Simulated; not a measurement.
# CsF, a composed functional: a self-consistent calculation at fixed positions

Program: an electronic-structure code (development build), plane waves with its own PAW datasets. The system is an isolated atom, molecule or cluster in a periodic box.

## Input

Lengths are in Å, energies in eV and positions fractional. Keys for the starting density, mixing and convergence are left out.

```yaml
crystal:
  lattice:
    - [11.899524, 0.0, 0.0]
    - [0.0, 13.36068, 0.0]
    - [0.0, 0.0, 9.712458]
  atoms:
    - { symbol: Cs, position: [0.59468, 0.540963, 0.081454] }
    - { symbol: F, position: [0.408195, 0.325513, 0.956561] }
kpoints:
  mp_grid: { grid: [1, 1, 1], shift: [0.0, 0.0, 0.0] }
magnetization:
  spin_polarized: false
scf:
  occupations: { method: fermi_dirac }
  lower_state_search: "off"
hamiltonian:
  pseudopotentials: { kind: paw }
  xc: { exchange: { pbe: 0.11, rpbe: 0.89 }, correlation: pbe }
basis:
  ecutwfc: 420
```

## Result

- Free energy: -6489.0366 eV per cell, -3244.5183 eV per atom (its zero depends on the PAW datasets)
- Energy extrapolated to zero smearing: -6489.0112 eV per cell
- Valence electrons: 16
- k-points at the start of the run: 1
- Spin: not polarised

Electrons near each atom are the smooth valence density's integral over a sphere (radii in Å: Cs 1.40, F 0.96). The spheres may overlap, only waves up to 11 Å⁻¹ are summed, and the values aren't ionic charges.

| Atom | Electrons |
|---|---|
| Cs 1 | 6.66 |
| F 2 | 6.57 |

Long-wave Fourier components of the smooth valence density, as its integral over the cell times exp(-iG·r), in electrons:

| h k l | d, Å | Re | Im |
|---|---|---|---|
| 0 1 0 | 13.361 | -11.0 | -4.83 |
| 1 0 0 | 11.899 | -12.7 | 0.15 |
| 0 0 1 | 9.713 | 13.7 | -1.61 |
| 1 1 0 | 8.886 | 4.01 | 1.96 |
| 1 -1 0 | 8.886 | 13.4 | -6.12 |
| 0 1 1 | 7.856 | -6.54 | -2.32 |
| 0 1 -1 | 7.856 | -11.9 | -7.17 |
| 1 0 1 | 7.524 | -7.96 | 0.72 |
| 1 0 -1 | 7.524 | -14.0 | -1.61 |
| 0 2 0 | 6.680 | 1.59 | 2.57 |
| 1 1 1 | 6.556 | -1.31 | 0.26 |
| 1 1 -1 | 6.556 | 7.48 | 4.86 |
| 1 -1 1 | 6.556 | 11.4 | -6.75 |
| 1 -1 -1 | 6.556 | 11.6 | -3.96 |

This state isn't known to be the ground state.
